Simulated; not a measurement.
# O8S2Cd, r2SCAN: a self-consistent calculation at fixed positions

Program: an electronic-structure code (development build), plane waves with its own PAW datasets. The cell is a crystal's, with a point defect. It was generated, and needn't be a real material.

## Input

Lengths are in Å, energies in eV and positions fractional. Keys for the starting density, mixing and convergence are left out.

```yaml
crystal:
  lattice:
    - [4.571127, -0.010785, 5.0e-06]
    - [-0.010833, 4.632996, 0.012963]
    - [8.0e-06, 0.018014, 6.428737]
  atoms:
    - { symbol: O, position: [0.347205, 0.664499, 0.998305] }
    - { symbol: O, position: [0.660011, 0.181504, 0.498055] }
    - { symbol: S, position: [0.688328, 0.725914, 0.006528] }
    - { symbol: S, position: [0.353345, 0.229403, 0.504362] }
    - { symbol: O, position: [0.689015, 0.034233, 0.997664] }
    - { symbol: O, position: [0.317233, 0.534408, 0.501673] }
    - { symbol: Cd, position: [0.879619, 0.746033, 0.492796] }
    - { symbol: O, position: [0.795378, 0.607295, 0.186273] }
    - { symbol: O, position: [0.803396, 0.576182, 0.824575] }
    - { symbol: O, position: [0.199323, 0.104198, 0.673755] }
    - { symbol: O, position: [0.203087, 0.089299, 0.329309] }
kpoints:
  mp_grid: { grid: [4, 4, 3], shift: [0.0, 0.5, 0.0] }
magnetization:
  spin_polarized: false
scf:
  occupations: { method: cold, width: 0.0163 }
  lower_state_search: "off"
hamiltonian:
  pseudopotentials: { kind: paw }
  xc: r2scan
basis:
  ecutwfc: 500
```

## Result

- Free energy: -14617.8676 eV per cell, -1328.8971 eV per atom (its zero depends on the PAW datasets)
- Energy extrapolated to zero smearing: -14617.8675 eV per cell
- Valence electrons: 80
- k-points at the start of the run: 24
- Spin: not polarised

Electrons near each atom are the smooth valence density's integral over a sphere (radii in Å: O 0.95, S 1.32, Cd 1.40). The spheres may overlap, only waves up to 11 Å⁻¹ are summed, and the values aren't ionic charges.

| Atom | Electrons |
|---|---|
| O 1 | 5.61 |
| O 2 | 6.04 |
| S 3 | 10.61 |
| S 4 | 11.13 |
| O 5 | 5.90 |
| O 6 | 6.05 |
| Cd 7 | 18.62 |
| O 8 | 6.13 |
| O 9 | 5.92 |
| O 10 | 5.97 |
| O 11 | 5.89 |

Long-wave Fourier components of the smooth valence density, as its integral over the cell times exp(-iG·r), in electrons:

| h k l | d, Å | Re | Im |
|---|---|---|---|
| 0 0 1 | 6.429 | -18.4 | -0.84 |
| 0 1 0 | 4.633 | -1.13 | 15.7 |
| 1 0 0 | 4.571 | 4.68 | 11.9 |
| 0 1 1 | 3.769 | -0.71 | 1.95 |
| 0 1 -1 | 3.749 | -4.67 | 2.98 |
| 1 0 1 | 3.725 | -9.34 | 3.97 |
| 1 0 -1 | 3.725 | -11.3 | 4.50 |
| 1 -1 0 | 3.262 | 15.3 | -14.2 |
| 1 1 0 | 3.246 | -15.1 | 7.06 |
| 0 0 2 | 3.214 | 26.1 | 1.66 |
| 1 -1 -1 | 2.913 | -10.6 | 15.7 |
| 1 -1 1 | 2.904 | -12.0 | 13.4 |
| 1 1 1 | 2.902 | 6.75 | -12.5 |
| 1 1 -1 | 2.893 | 5.50 | -13.8 |

This state isn't known to be the ground state.
